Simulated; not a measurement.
# Mg2Ba2, LDA: a self-consistent calculation at fixed positions

Program: an electronic-structure code (development build), plane waves with its own PAW datasets. The cell is a known structure type with other elements put in, at an estimated volume. It was generated, and needn't be a real material.

## Input

Lengths are in Å, energies in eV and positions fractional. Keys for the starting density, mixing and convergence are left out.

```yaml
crystal:
  lattice:
    - [5.020187, 0.0, 0.0]
    - [0.0, 5.020187, 0.0]
    - [0.0, 0.0, 4.814118]
  atoms:
    - { symbol: Mg, position: [0.0, 0.5, 0.5] }
    - { symbol: Mg, position: [0.5, 0.0, 0.5] }
    - { symbol: Ba, position: [0.0, 0.0, 0.0] }
    - { symbol: Ba, position: [0.5, 0.5, 0.0] }
kpoints:
  mp_grid: { grid: [4, 4, 4], shift: [0.0, 0.0, 0.5] }
magnetization:
  spin_polarized: false
scf:
  occupations: { method: fermi_dirac, width: 0.036 }
  lower_state_search: "off"
hamiltonian:
  pseudopotentials: { kind: paw }
  xc: lda
basis:
  ecutwfc: 420
```

## Result

- Free energy: -15362.2058 eV per cell, -3840.5514 eV per atom (its zero depends on the PAW datasets)
- Energy extrapolated to zero smearing: -15362.1969 eV per cell
- Valence electrons: 40
- k-points at the start of the run: 12
- Spin: not polarised

Electrons near each atom are the smooth valence density's integral over a sphere (radii in Å: Mg 1.40, Ba 1.40). The spheres may overlap, only waves up to 11 Å⁻¹ are summed, and the values aren't ionic charges.

| Atom | Electrons |
|---|---|
| Mg 1 | 8.93 |
| Mg 2 | 8.93 |
| Ba 3 | 7.47 |
| Ba 4 | 7.47 |

Long-wave Fourier components of the smooth valence density, as its integral over the cell times exp(-iG·r), in electrons:

| h k l | d, Å | Re | Im |
|---|---|---|---|
| 0 0 1 | 4.814 | -4.45 | 0.00 |
| 1 1 0 | 3.550 | -6.35 | 0.00 |
| 1 -1 0 | 3.550 | -6.35 | 0.00 |
| 1 1 1 | 2.857 | 19.9 | 0.00 |
| 1 1 -1 | 2.857 | 19.9 | 0.00 |
| 1 -1 1 | 2.857 | 19.9 | 0.00 |
| 1 -1 -1 | 2.857 | 19.9 | 0.00 |
| 0 2 0 | 2.510 | 17.6 | 0.00 |
| 2 0 0 | 2.510 | 17.6 | 0.00 |
| 0 0 2 | 2.407 | 16.8 | 0.00 |
| 0 2 1 | 2.226 | -8.97 | 0.00 |
| 0 2 -1 | 2.226 | -8.97 | 0.00 |
| 2 0 1 | 2.226 | -8.97 | 0.00 |
| 2 0 -1 | 2.226 | -8.97 | 0.00 |

This state isn't known to be the ground state.
